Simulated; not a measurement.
# As2, PBE: a self-consistent calculation at fixed positions

Program: an electronic-structure code (development build), plane waves with its own PAW datasets. The system is an isolated atom, molecule or cluster in a periodic box.

## Input

Lengths are in Å, energies in eV and positions fractional. Keys for the starting density, mixing and convergence are left out.

```yaml
crystal:
  lattice:
    - [9.791669, 0.0, 0.0]
    - [0.0, 8.658199, 0.0]
    - [0.0, 0.0, 11.954104]
  atoms:
    - { symbol: As, position: [0.775791, 0.320383, 0.498985] }
    - { symbol: As, position: [0.731001, 0.337788, 0.256087] }
kpoints:
  mp_grid: { grid: [1, 1, 1], shift: [0.0, 0.0, 0.0] }
magnetization:
  spin_polarized: false
scf:
  occupations: { method: fermi_dirac }
  lower_state_search: "off"
hamiltonian:
  pseudopotentials: { kind: paw }
  xc: pbe
basis:
  ecutwfc: 420
```

## Result

- Free energy: -9707.3801 eV per cell, -4853.6900 eV per atom (its zero depends on the PAW datasets)
- Energy extrapolated to zero smearing: -9707.3612 eV per cell
- Valence electrons: 30
- k-points at the start of the run: 1
- Spin: not polarised

Electrons near each atom are the smooth valence density's integral over a sphere (radii in Å: As 1.40). The spheres may overlap, only waves up to 11 Å⁻¹ are summed, and the values aren't ionic charges.

| Atom | Electrons |
|---|---|
| As 1 | 13.43 |
| As 2 | 13.43 |

Long-wave Fourier components of the smooth valence density, as its integral over the cell times exp(-iG·r), in electrons:

| h k l | d, Å | Re | Im |
|---|---|---|---|
| 0 0 1 | 11.954 | -15.1 | -14.7 |
| 1 0 0 | 9.792 | 0.60 | 28.3 |
| 0 1 0 | 8.658 | -13.4 | -24.7 |
| 1 0 1 | 7.575 | 11.7 | -12.6 |
| 1 0 -1 | 7.575 | -16.0 | -15.9 |
| 0 1 1 | 7.012 | -5.61 | 20.1 |
| 0 1 -1 | 7.012 | 17.9 | 5.63 |
| 1 1 0 | 6.486 | 23.3 | -13.3 |
| 1 -1 0 | 6.486 | -23.5 | -12.1 |
| 0 0 2 | 5.977 | 0.05 | 1.44 |
| 1 1 1 | 5.701 | -16.8 | -4.32 |
| 1 1 -1 | 5.701 | -5.71 | 19.6 |
| 1 -1 1 | 5.701 | 4.84 | 14.3 |
| 1 -1 -1 | 5.701 | 21.1 | -6.40 |

This state isn't known to be the ground state.
